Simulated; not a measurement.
# PO4Ge2, r2SCAN: a self-consistent calculation at fixed positions

Program: an electronic-structure code (development build), plane waves with its own PAW datasets. The cell is a known structure type with other elements put in, then strained and with its atoms displaced. It was generated, and needn't be a real material.

## Input

Lengths are in Å, energies in eV and positions fractional. Keys for the starting density, mixing and convergence are left out.

```yaml
crystal:
  lattice:
    - [-0.075182, 3.567354, -0.095315]
    - [3.558517, -0.075182, 0.046415]
    - [1.666687, 1.900061, -5.862044]
  atoms:
    - { symbol: P, position: [0.000438, 0.992107, 0.000463] }
    - { symbol: O, position: [0.50202, 0.004975, 0.999726] }
    - { symbol: O, position: [0.002396, 0.498717, 0.999878] }
    - { symbol: O, position: [0.146128, 0.149674, 0.706699] }
    - { symbol: O, position: [0.854002, 0.853926, 0.292401] }
    - { symbol: Ge, position: [0.354841, 0.347913, 0.29403] }
    - { symbol: Ge, position: [0.649065, 0.638173, 0.709397] }
kpoints:
  mp_grid: { grid: [5, 5, 3], shift: [0.0, 0.0, 0.0] }
magnetization:
  spin_polarized: false
scf:
  occupations: { method: gaussian, width: 0.2964 }
  lower_state_search: "off"
hamiltonian:
  pseudopotentials: { kind: paw }
  xc: r2scan
basis:
  ecutwfc: 500
```

## Result

- Free energy: -11633.8420 eV per cell, -1661.9774 eV per atom (its zero depends on the PAW datasets)
- Energy extrapolated to zero smearing: -11633.8079 eV per cell
- Valence electrons: 57
- k-points at the start of the run: 38
- Spin: not polarised

Electrons near each atom are the smooth valence density's integral over a sphere (radii in Å: P 1.39, O 0.95, Ge 1.40). The spheres may overlap, only waves up to 11 Å⁻¹ are summed, and the values aren't ionic charges.

| Atom | Electrons |
|---|---|
| P 1 | 7.70 |
| O 2 | 5.89 |
| O 3 | 5.90 |
| O 4 | 5.75 |
| O 5 | 5.76 |
| Ge 6 | 12.47 |
| Ge 7 | 12.47 |

Long-wave Fourier components of the smooth valence density, as its integral over the cell times exp(-iG·r), in electrons:

| h k l | d, Å | Re | Im |
|---|---|---|---|
| 0 0 1 | 5.830 | 5.22 | 0.06 |
| 1 0 1 | 3.457 | -4.76 | 0.27 |
| 0 1 0 | 3.424 | -4.80 | -0.69 |
| 0 1 1 | 3.378 | -4.45 | -0.54 |
| 1 0 0 | 3.357 | -4.51 | 0.13 |
| 0 0 2 | 2.915 | -13.7 | 0.32 |
| 1 0 2 | 2.697 | 10.0 | -0.62 |
| 0 1 -1 | 2.656 | 9.85 | 0.89 |
| 0 1 2 | 2.592 | 9.84 | 0.29 |
| 1 -1 0 | 2.570 | 18.4 | -0.92 |
| 1 0 -1 | 2.560 | 9.74 | -0.01 |
| 1 1 1 | 2.466 | 17.9 | 0.51 |
| 1 -1 1 | 2.401 | -13.0 | 0.21 |
| 1 -1 -1 | 2.305 | -12.9 | 0.18 |

This state isn't known to be the ground state.
